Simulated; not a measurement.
# Bi4F12, PBE: a self-consistent calculation at fixed positions

Program: an electronic-structure code (development build), plane waves with its own PAW datasets. The cell is strained, with displaced atoms. It was generated, and needn't be a real material.

## Input

Lengths are in Å, energies in eV and positions fractional. Keys for the starting density, mixing and convergence are left out.

```yaml
crystal:
  lattice:
    - [5.885916, -0.096099, 0.04434]
    - [-0.096099, 6.139286, -0.123753]
    - [0.04434, -0.123753, 6.021512]
  atoms:
    - { symbol: Bi, position: [0.730634, 0.752116, 0.747895] }
    - { symbol: Bi, position: [0.749965, 0.260691, 0.277039] }
    - { symbol: Bi, position: [0.272107, 0.267527, 0.737908] }
    - { symbol: Bi, position: [0.302475, 0.72042, 0.277816] }
    - { symbol: F, position: [0.999627, 0.00921, 0.016896] }
    - { symbol: F, position: [0.494673, 0.493607, 0.494885] }
    - { symbol: F, position: [0.999575, 0.509808, 0.503006] }
    - { symbol: F, position: [0.477731, 0.004885, 0.514659] }
    - { symbol: F, position: [0.527755, 0.479248, 0.986157] }
    - { symbol: F, position: [0.492444, 0.989303, 0.001022] }
    - { symbol: F, position: [0.989154, 0.499613, 0.979131] }
    - { symbol: F, position: [0.007945, 0.008981, 0.513537] }
    - { symbol: F, position: [0.239279, 0.242715, 0.236961] }
    - { symbol: F, position: [0.235368, 0.750939, 0.749619] }
    - { symbol: F, position: [0.757338, 0.760372, 0.25407] }
    - { symbol: F, position: [0.752769, 0.25082, 0.751994] }
kpoints:
  mp_grid: { grid: [3, 3, 3], shift: [0.5, 0.0, 0.5] }
magnetization:
  spin_polarized: false
scf:
  occupations: { method: methfessel_paxton, width: 0.1835 }
  lower_state_search: "off"
hamiltonian:
  pseudopotentials: { kind: paw }
  xc: pbe
basis:
  ecutwfc: 420
```

## Result

- Free energy: -59285.5691 eV per cell, -3705.3481 eV per atom (its zero depends on the PAW datasets)
- Energy extrapolated to zero smearing: -59285.5691 eV per cell
- Valence electrons: 144
- k-points at the start of the run: 14
- Spin: not polarised

Electrons near each atom are the smooth valence density's integral over a sphere (radii in Å: Bi 1.40, F 0.96). The spheres may overlap, only waves up to 11 Å⁻¹ are summed, and the values aren't ionic charges.

| Atom | Electrons |
|---|---|
| Bi 1 | 12.21 |
| Bi 2 | 12.21 |
| Bi 3 | 12.24 |
| Bi 4 | 12.25 |
| F 5 | 6.61 |
| F 6 | 6.72 |
| F 7 | 6.66 |
| F 8 | 6.68 |
| F 9 | 6.67 |
| F 10 | 6.64 |
| F 11 | 6.63 |
| F 12 | 6.63 |
| F 13 | 6.63 |
| F 14 | 6.63 |
| F 15 | 6.63 |
| F 16 | 6.64 |

Long-wave Fourier components of the smooth valence density, as its integral over the cell times exp(-iG·r), in electrons:

| h k l | d, Å | Re | Im |
|---|---|---|---|
| 0 1 0 | 6.133 | -3.32 | -1.40 |
| 0 0 1 | 6.017 | -4.67 | 2.16 |
| 1 0 0 | 5.883 | -5.13 | 0.53 |
| 0 1 -1 | 4.385 | 0.81 | -0.51 |
| 1 -1 0 | 4.314 | 1.07 | 1.95 |
| 1 0 1 | 4.236 | 1.09 | 3.10 |
| 0 1 1 | 4.211 | 0.46 | -0.53 |
| 1 1 0 | 4.180 | 0.34 | -2.62 |
| 1 0 -1 | 4.178 | 0.23 | 2.04 |
| 1 -1 1 | 3.572 | 5.88 | 8.50 |
| 1 1 -1 | 3.462 | 0.78 | 11.0 |
| 1 -1 -1 | 3.444 | -1.90 | -9.71 |
| 1 1 1 | 3.405 | -5.64 | -12.9 |
| 0 2 0 | 3.067 | -9.22 | 0.81 |

This state isn't known to be the ground state.
